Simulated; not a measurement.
# Rh6Cd2, PBE with spin-orbit coupling: a self-consistent calculation at fixed positions

Program: an electronic-structure code (development build), plane waves with its own PAW datasets. The cell is a known structure type with other elements put in, at an estimated volume. It was generated, and needn't be a real material.

## Input

Lengths are in Å, energies in eV and positions fractional. Keys for the starting density, mixing and convergence are left out.

```yaml
crystal:
  lattice:
    - [0.0, 0.0, 6.149511]
    - [4.951586, -3.5063, 3.074756]
    - [4.951586, 3.5063, -3.074756]
  atoms:
    - { symbol: Rh, position: [0.5, 0.0, 0.5] }
    - { symbol: Rh, position: [0.0, 0.0, 0.5] }
    - { symbol: Rh, position: [0.5, 0.5, 0.0] }
    - { symbol: Rh, position: [0.0, 0.5, 0.0] }
    - { symbol: Cd, position: [0.5, 0.0, 0.0] }
    - { symbol: Rh, position: [0.5, 0.5, 0.5] }
    - { symbol: Rh, position: [0.0, 0.5, 0.5] }
    - { symbol: Cd, position: [0.0, 0.0, 0.0] }
kpoints:
  mp_grid: { grid: [4, 3, 3], shift: [0.5, 0.0, 0.0] }
magnetization:
  noncollinear: true
  spin_orbit: true
scf:
  occupations: { method: fermi_dirac, width: 0.0525 }
hamiltonian:
  pseudopotentials: { kind: paw_fr }
  xc: pbe
basis:
  ecutwfc: 420
```

## Result

- Free energy: -54929.7299 eV per cell, -6866.2162 eV per atom (its zero depends on the PAW datasets)
- Energy extrapolated to zero smearing: -54929.6201 eV per cell
- Valence electrons: 142
- k-points at the start of the run: 12
- Spin: spinor wavefunctions, with every site's spin moment under 0.01 μB

Electrons near each atom are the smooth valence density's integral over a sphere (radii in Å: Rh 1.40, Cd 1.40). The spheres may overlap, only waves up to 11 Å⁻¹ are summed, and the values aren't ionic charges.

| Atom | Electrons |
|---|---|
| Rh 1 | 15.62 |
| Rh 2 | 15.62 |
| Rh 3 | 15.62 |
| Rh 4 | 15.62 |
| Cd 5 | 18.48 |
| Rh 6 | 15.59 |
| Rh 7 | 15.59 |
| Cd 8 | 18.48 |

Long-wave Fourier components of the smooth valence density, as its integral over the cell times exp(-iG·r), in electrons:

| h k l | d, Å | Re | Im |
|---|---|---|---|
| 0 0 1 | 5.723 | 5.61 | 0.00 |
| 0 1 0 | 5.723 | 5.61 | 0.00 |
| 0 1 1 | 4.952 | 5.53 | 0.00 |
| 0 1 -1 | 3.506 | 5.50 | 0.00 |
| 2 1 -1 | 3.075 | 5.56 | 0.00 |
| 0 1 2 | 2.987 | 5.49 | 0.00 |
| 0 2 1 | 2.987 | 5.49 | 0.00 |
| 0 0 2 | 2.861 | 87.1 | 0.00 |
| 0 2 0 | 2.861 | 87.1 | 0.00 |
| 2 1 -2 | 2.709 | 5.53 | 0.00 |
| 2 2 -1 | 2.709 | 5.53 | 0.00 |
| 2 0 -1 | 2.709 | 5.51 | 0.00 |
| 2 1 0 | 2.709 | 5.51 | 0.00 |
| 2 0 -2 | 2.612 | 80.3 | 0.00 |

This state isn't known to be the ground state.
